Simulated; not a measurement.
# Ba2Mg2F7, a composed functional: a self-consistent calculation at fixed positions

Program: an electronic-structure code (development build), plane waves with its own PAW datasets. The cell is a crystal's, with a point defect. It was generated, and needn't be a real material.

## Input

Lengths are in Å, energies in eV and positions fractional. Keys for the starting density, mixing and convergence are left out.

```yaml
crystal:
  lattice:
    - [4.065261, -0.005245, 0.007377]
    - [2.041848, -7.150403, 0.004409]
    - [-0.010412, 0.000579, -5.728242]
  atoms:
    - { symbol: Ba, position: [0.86818, 0.331761, 0.473505] }
    - { symbol: Ba, position: [0.167046, 0.709463, 0.938763] }
    - { symbol: Mg, position: [0.416975, 0.171825, 0.009437] }
    - { symbol: Mg, position: [0.556006, 0.822137, 0.528022] }
    - { symbol: F, position: [0.306429, 0.405661, 0.185702] }
    - { symbol: F, position: [0.350461, 0.330502, 0.732367] }
    - { symbol: F, position: [0.646272, 0.667064, 0.238674] }
    - { symbol: F, position: [0.490645, 0.02825, 0.304544] }
    - { symbol: F, position: [0.534864, 0.92936, 0.801395] }
    - { symbol: F, position: [0.891487, 0.162679, 0.979934] }
    - { symbol: F, position: [0.05431, 0.843519, 0.517029] }
kpoints:
  mp_grid: { grid: [5, 3, 3], shift: [0.5, 0.0, 0.0] }
magnetization:
  spin_polarized: false
scf:
  occupations: { method: methfessel_paxton, width: 0.0621 }
  lower_state_search: "off"
hamiltonian:
  pseudopotentials: { kind: paw }
  xc: { exchange: { b88: 0.27, rpw86: 0.73 }, correlation: pbe }
basis:
  ecutwfc: 420
```

## Result

- Free energy: -21570.7375 eV per cell, -1960.9761 eV per atom (its zero depends on the PAW datasets)
- Energy extrapolated to zero smearing: -21570.7362 eV per cell
- Valence electrons: 89
- k-points at the start of the run: 23
- Spin: not polarised

Electrons near each atom are the smooth valence density's integral over a sphere (radii in Å: Ba 1.40, Mg 1.40, F 0.96). The spheres may overlap, only waves up to 11 Å⁻¹ are summed, and the values aren't ionic charges.

| Atom | Electrons |
|---|---|
| Ba 1 | 7.38 |
| Ba 2 | 7.40 |
| Mg 3 | 9.89 |
| Mg 4 | 10.25 |
| F 5 | 6.75 |
| F 6 | 6.76 |
| F 7 | 6.73 |
| F 8 | 6.75 |
| F 9 | 6.81 |
| F 10 | 6.74 |
| F 11 | 6.74 |

Long-wave Fourier components of the smooth valence density, as its integral over the cell times exp(-iG·r), in electrons:

| h k l | d, Å | Re | Im |
|---|---|---|---|
| 0 1 0 | 7.148 | 10.1 | -1.26 |
| 0 0 1 | 5.728 | 1.86 | -2.04 |
| 0 1 -1 | 4.470 | -0.18 | -19.5 |
| 0 1 1 | 4.470 | -1.17 | -8.48 |
| 1 1 0 | 3.913 | -14.9 | 4.25 |
| 1 0 0 | 3.908 | -19.3 | -4.78 |
| 0 2 0 | 3.574 | -14.8 | 9.43 |
| 1 1 -1 | 3.236 | 5.01 | 7.82 |
| 1 0 -1 | 3.233 | -5.31 | -10.0 |
| 1 1 1 | 3.226 | -3.13 | 13.0 |
| 1 0 1 | 3.223 | 1.66 | -4.75 |
| 1 2 0 | 3.097 | 2.51 | -2.27 |
| 1 -1 0 | 3.089 | -1.03 | 5.37 |
| 0 2 -1 | 3.032 | 9.96 | -17.2 |

This state isn't known to be the ground state.
